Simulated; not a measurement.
# Eu2Os3B5, PBE: a self-consistent calculation at fixed positions

Program: an electronic-structure code (development build), plane waves with its own PAW datasets. The cell is strained, with displaced atoms. It was generated, and needn't be a real material.

## Input

Lengths are in Å, energies in eV and positions fractional. Keys for the starting density, mixing and convergence are left out.

```yaml
crystal:
  lattice:
    - [-0.060458, 4.268381, -0.100216]
    - [0.613386, -2.274564, 5.544137]
    - [6.683771, -2.232652, -0.03228]
  atoms:
    - { symbol: Eu, position: [0.048689, 0.453936, 0.224851] }
    - { symbol: Eu, position: [0.406835, 0.562568, 0.761391] }
    - { symbol: Os, position: [0.89991, 0.88911, 0.40814] }
    - { symbol: Os, position: [0.638627, 0.176155, 0.577242] }
    - { symbol: B, position: [0.461821, 0.056985, 0.857776] }
    - { symbol: B, position: [0.495692, 0.970429, 0.122995] }
    - { symbol: Os, position: [0.068993, 0.010228, 0.994187] }
    - { symbol: B, position: [0.776455, 0.504694, 0.535161] }
    - { symbol: B, position: [0.363095, 0.974678, 0.305214] }
    - { symbol: B, position: [0.998327, 0.987795, 0.670953] }
kpoints:
  mp_grid: { grid: [5, 4, 3], shift: [0.0, 0.0, 0.0] }
magnetization:
  spin_polarized: false
scf:
  occupations: { method: fermi_dirac }
  lower_state_search: "off"
hamiltonian:
  pseudopotentials: { kind: paw }
  xc: pbe
basis:
  ecutwfc: 420
```

## Result

- Free energy: -52453.7727 eV per cell, -5245.3773 eV per atom (its zero depends on the PAW datasets)
- Energy extrapolated to zero smearing: -52452.9066 eV per cell
- Valence electrons: 97
- k-points at the start of the run: 31
- Spin: not polarised

Electrons near each atom are the smooth valence density's integral over a sphere (radii in Å: Eu 1.40, Os 1.40, B 1.15). The spheres may overlap, only waves up to 11 Å⁻¹ are summed, and the values aren't ionic charges.

| Atom | Electrons |
|---|---|
| Eu 1 | 14.69 |
| Eu 2 | 14.75 |
| Os 3 | 15.13 |
| Os 4 | 15.29 |
| B 5 | 3.01 |
| B 6 | 3.67 |
| Os 7 | 15.27 |
| B 8 | 3.32 |
| B 9 | 3.33 |
| B 10 | 3.28 |

Long-wave Fourier components of the smooth valence density, as its integral over the cell times exp(-iG·r), in electrons:

| h k l | d, Å | Re | Im |
|---|---|---|---|
| 0 0 1 | 6.624 | -8.12 | 0.16 |
| 0 1 0 | 5.496 | 10.4 | -2.66 |
| 0 1 1 | 4.436 | 2.04 | -0.66 |
| 0 1 -1 | 4.050 | -1.95 | 3.81 |
| 1 -1 -1 | 3.927 | 9.22 | -5.85 |
| 1 -1 0 | 3.805 | 4.40 | 4.63 |
| 1 0 0 | 3.763 | 10.6 | 0.49 |
| 1 0 -1 | 3.741 | 5.41 | 5.11 |
| 0 0 2 | 3.312 | -1.61 | -1.26 |
| 1 -1 -2 | 3.069 | 9.25 | -37.0 |
| 0 1 2 | 2.960 | 15.6 | 1.53 |
| 1 0 1 | 2.944 | 6.67 | -37.3 |
| 1 0 -2 | 2.913 | 4.92 | 5.85 |
| 1 -1 1 | 2.900 | 4.26 | 8.34 |

This state isn't known to be the ground state.
